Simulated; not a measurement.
# Sb2Cd2P2S4, PBE: a self-consistent calculation at fixed positions

Program: an electronic-structure code (development build), plane waves with its own PAW datasets. The cell is a known structure type with other elements put in, at an estimated volume. It was generated, and needn't be a real material.

## Input

Lengths are in Å, energies in eV and positions fractional. Keys for the starting density, mixing and convergence are left out.

```yaml
crystal:
  lattice:
    - [0.0, 3.837384, 0.0]
    - [6.314942, -1.918692, 0.0]
    - [0.182693, 0.0, -9.429158]
  atoms:
    - { symbol: Sb, position: [0.28673, 0.57346, 0.31185] }
    - { symbol: Sb, position: [0.71327, 0.42654, 0.68815] }
    - { symbol: Cd, position: [0.0, 0.0, 0.0] }
    - { symbol: Cd, position: [0.0, 0.0, 0.5] }
    - { symbol: P, position: [0.36487, 0.72974, 0.92411] }
    - { symbol: P, position: [0.63513, 0.27026, 0.07589] }
    - { symbol: S, position: [0.35424, 0.70848, 0.54971] }
    - { symbol: S, position: [0.64576, 0.29152, 0.45029] }
    - { symbol: S, position: [0.91539, 0.83078, 0.25877] }
    - { symbol: S, position: [0.08461, 0.16922, 0.74123] }
kpoints:
  mp_grid: { grid: [5, 3, 2], shift: [0.5, 0.5, 0.0] }
magnetization:
  spin_polarized: false
scf:
  occupations: { method: gaussian, width: 0.0148 }
  lower_state_search: "off"
hamiltonian:
  pseudopotentials: { kind: paw }
  xc: pbe
basis:
  ecutwfc: 420
```

## Result

- Free energy: -34595.5981 eV per cell, -3459.5598 eV per atom (its zero depends on the PAW datasets)
- Energy extrapolated to zero smearing: -34595.5981 eV per cell
- Valence electrons: 104
- k-points at the start of the run: 16
- Spin: not polarised

Electrons near each atom are the smooth valence density's integral over a sphere (radii in Å: Sb 1.40, Cd 1.40, P 1.39, S 1.32). The spheres may overlap, only waves up to 11 Å⁻¹ are summed, and the values aren't ionic charges.

| Atom | Electrons |
|---|---|
| Sb 1 | 13.01 |
| Sb 2 | 13.01 |
| Cd 3 | 18.81 |
| Cd 4 | 18.77 |
| P 5 | 3.98 |
| P 6 | 3.98 |
| S 7 | 5.39 |
| S 8 | 5.39 |
| S 9 | 5.38 |
| S 10 | 5.38 |

Long-wave Fourier components of the smooth valence density, as its integral over the cell times exp(-iG·r), in electrons:

| h k l | d, Å | Re | Im |
|---|---|---|---|
| 0 0 1 | 9.429 | -13.6 | 0.00 |
| 0 1 0 | 6.314 | 14.1 | 0.00 |
| 0 1 1 | 5.294 | 21.5 | 0.00 |
| 0 1 -1 | 5.200 | -2.53 | 0.00 |
| 0 0 2 | 4.715 | 19.1 | 0.00 |
| 0 1 2 | 3.813 | 31.3 | 0.00 |
| 0 1 -2 | 3.743 | 45.5 | 0.00 |
| 1 0 0 | 3.672 | 24.1 | 0.00 |
| 1 -1 0 | 3.672 | 24.1 | 0.00 |
| 1 0 1 | 3.428 | -8.68 | 0.00 |
| 1 -1 -1 | 3.428 | -8.68 | 0.00 |
| 1 0 -1 | 3.415 | 13.7 | 0.00 |
| 1 -1 1 | 3.415 | 13.7 | 0.00 |
| 0 2 0 | 3.157 | 27.2 | 0.00 |

This state isn't known to be the ground state.
